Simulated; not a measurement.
# Li2Nb2N6, r2SCAN +U: a self-consistent calculation at fixed positions

Program: an electronic-structure code (development build), plane waves with its own PAW datasets. The cell is a known structure type with other elements put in, at an estimated volume. It was generated, and needn't be a real material.

## Input

Lengths are in Å, energies in eV and positions fractional. Keys for the starting density, mixing and convergence are left out.

```yaml
crystal:
  lattice:
    - [5.37332272, 0.0, 0.0]
    - [-2.68666186, 4.65344137, 0.0]
    - [-2.68666186, 1.55114712, 4.70910342]
  atoms:
    - { symbol: Li, position: [0.285, 0.715, 0.855] }
    - { symbol: Li, position: [0.785, 0.215, 0.355] }
    - { symbol: Nb, position: [0.009, 0.991, 0.027], spin: 1.0 }
    - { symbol: Nb, position: [0.509, 0.491, 0.527], spin: 1.0 }
    - { symbol: "N", position: [0.1397, 0.2466, 0.2499] }
    - { symbol: "N", position: [0.7534, 0.6432, 0.2499] }
    - { symbol: "N", position: [0.3568, 0.8603, 0.2499] }
    - { symbol: "N", position: [0.2534, 0.3603, 0.7499] }
    - { symbol: "N", position: [0.8568, 0.7466, 0.7499] }
    - { symbol: "N", position: [0.6397, 0.1432, 0.7499] }
kpoints:
  mp_grid: { grid: [4, 4, 4], shift: [0.0, 0.0, 0.0] }
magnetization:
  spin_polarized: true
  magnetic_field: -36.0
scf:
  occupations: { method: fermi_dirac, width: 0.011 }
hamiltonian:
  pseudopotentials: { kind: paw }
  xc: r2scan
  hubbard:
    projectors: all-electron-ortho-atomic
    sites: [{ species: Nb, l: d, u_eff: 0.7 }]
basis:
  ecutwfc: 500
```

## Result

- Free energy: -11843.3842 eV per cell, -1184.3384 eV per atom (its zero depends on the PAW datasets)
- Energy extrapolated to zero smearing: -11843.3832 eV per cell
- Valence electrons: 62
- k-points at the start of the run: 36 (the crystal's symmetry wasn't imposed)
- Spin: collinear
- Total spin moment of the cell: about -6.0 μB

Electrons near each atom are the smooth valence density's integral over a sphere (radii in Å: Li 1.40, Nb 1.40, N 1.02). The spheres may overlap, only waves up to 11 Å⁻¹ are summed, and the values aren't ionic charges. The spin moments are the program's own, from other spheres that don't overlap.

| Atom | Electrons | Spin moment, μB |
|---|---|---|
| Li 1 | 2.86 | -0.02 |
| Li 2 | 2.86 | -0.02 |
| Nb 3 | 12.12 | 0.17 |
| Nb 4 | 12.12 | 0.17 |
| N 5 | 4.78 | -0.88 |
| N 6 | 4.78 | -0.88 |
| N 7 | 4.78 | -0.88 |
| N 8 | 4.78 | -0.88 |
| N 9 | 4.78 | -0.88 |
| N 10 | 4.78 | -0.88 |

Long-wave Fourier components of the smooth valence density, as its integral over the cell times exp(-iG·r), in electrons:

| h k l | d, Å | Re | Im |
|---|---|---|---|
| 0 1 1 | 3.886 | 17.4 | -0.45 |
| 1 -1 0 | 3.886 | 17.4 | -0.45 |
| 1 0 -1 | 3.886 | 17.4 | 0.45 |
| 0 1 -1 | 2.813 | 10.9 | 5.86 |
| 1 -1 -2 | 2.813 | 10.9 | 5.86 |
| 1 0 1 | 2.813 | 10.9 | -5.86 |
| 1 -2 -1 | 2.687 | 6.93 | 0.00 |
| 1 1 0 | 2.687 | 6.93 | 0.00 |
| 2 -1 -1 | 2.687 | 6.93 | 0.00 |
| 0 0 2 | 2.355 | -7.42 | -0.16 |
| 1 -2 -2 | 2.334 | 11.7 | 0.00 |
| 1 -2 0 | 2.334 | -11.7 | 0.00 |
| 1 1 -1 | 2.334 | 11.7 | 0.00 |
| 1 1 1 | 2.334 | -11.7 | 0.00 |

This state isn't known to be the ground state.
